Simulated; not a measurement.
# MnNbF6, PBE +U: a self-consistent calculation at fixed positions

Program: an electronic-structure code (development build), plane waves with its own PAW datasets. The cell is strained, with displaced atoms. It was generated, and needn't be a real material.

## Input

Lengths are in Å, energies in eV and positions fractional. Keys for the starting density, mixing and convergence are left out.

```yaml
crystal:
  lattice:
    - [5.447858, 0.011278, -0.094042]
    - [-2.714162, 4.831491, 0.046742]
    - [-0.090331, -3.225037, 4.830057]
  atoms:
    - { symbol: Mn, position: [0.492018, 0.025844, 0.533927], spin: 4.5 }
    - { symbol: Nb, position: [0.037005, 0.99107, 0.967141], spin: 1.0 }
    - { symbol: F, position: [0.313519, 0.415144, 0.271782] }
    - { symbol: F, position: [0.764337, 0.109622, 0.261955] }
    - { symbol: F, position: [0.208687, 0.992168, 0.303028] }
    - { symbol: F, position: [0.670898, 0.568815, 0.759687] }
    - { symbol: F, position: [0.235677, 0.89436, 0.766576] }
    - { symbol: F, position: [0.839137, 0.089125, 0.774911] }
kpoints:
  mp_grid: { grid: [4, 5, 4], shift: [0.0, 0.0, 0.0] }
magnetization:
  spin_polarized: true
scf:
  occupations: { method: fermi_dirac }
hamiltonian:
  pseudopotentials: { kind: paw }
  xc: pbe
  hubbard:
    projectors: all-electron-ortho-atomic
    sites: [{ species: Mn, l: d, u: 5.31, j: 1.0 }]
basis:
  ecutwfc: 420
```

## Result

- Free energy: -13303.4275 eV per cell, -1662.9284 eV per atom (its zero depends on the PAW datasets)
- Energy extrapolated to zero smearing: -13303.4001 eV per cell
- Valence electrons: 70
- k-points at the start of the run: 42
- Spin: collinear
- Total spin moment of the cell: about 4.0 μB

Electrons near each atom are the smooth valence density's integral over a sphere (radii in Å: Mn 1.40, Nb 1.40, F 0.96). The spheres may overlap, only waves up to 11 Å⁻¹ are summed, and the values aren't ionic charges. The spin moments are the program's own, from other spheres that don't overlap.

| Atom | Electrons | Spin moment, μB |
|---|---|---|
| Mn 1 | 14.07 | 3.96 |
| Nb 2 | 12.68 | -0.31 |
| F 3 | 6.77 | -0.01 |
| F 4 | 6.67 | 0.02 |
| F 5 | 6.77 | 0.03 |
| F 6 | 6.77 | -0.02 |
| F 7 | 6.91 | 0.01 |
| F 8 | 6.76 | -0.01 |

Eigenvalues of the Hubbard occupation matrices (spin up; spin down):

- Mn 1 3d: 0.98 0.99 1.00 1.00 1.00; 0.01 0.03 0.03 0.04 0.08

Long-wave Fourier components of the smooth valence density, as the integral over the cell of the density times exp(-iG·r), in electrons:

| h k l | d, Å | Re | Im |
|---|---|---|---|
| 0 0 1 | 4.828 | -4.34 | 4.60 |
| 0 1 -1 | 4.588 | 6.32 | -0.16 |
| 1 -1 0 | 4.543 | 1.37 | -4.98 |
| 1 0 0 | 4.477 | -2.66 | -3.54 |
| 1 0 -1 | 4.030 | 28.7 | 1.04 |
| 0 1 0 | 4.022 | 30.1 | -5.18 |
| 1 -1 1 | 3.911 | 24.6 | -0.31 |
| 1 -1 -1 | 2.919 | 9.24 | 3.02 |
| 0 1 -2 | 2.899 | 7.18 | -1.01 |
| 1 0 1 | 2.839 | 7.95 | 1.63 |
| 1 1 -1 | 2.780 | 4.89 | -5.06 |
| 1 -2 1 | 2.770 | 7.53 | -0.37 |
| 2 -1 0 | 2.723 | -1.51 | -0.18 |
| 1 0 -2 | 2.507 | -6.58 | -8.82 |

This state isn't known to be the ground state.
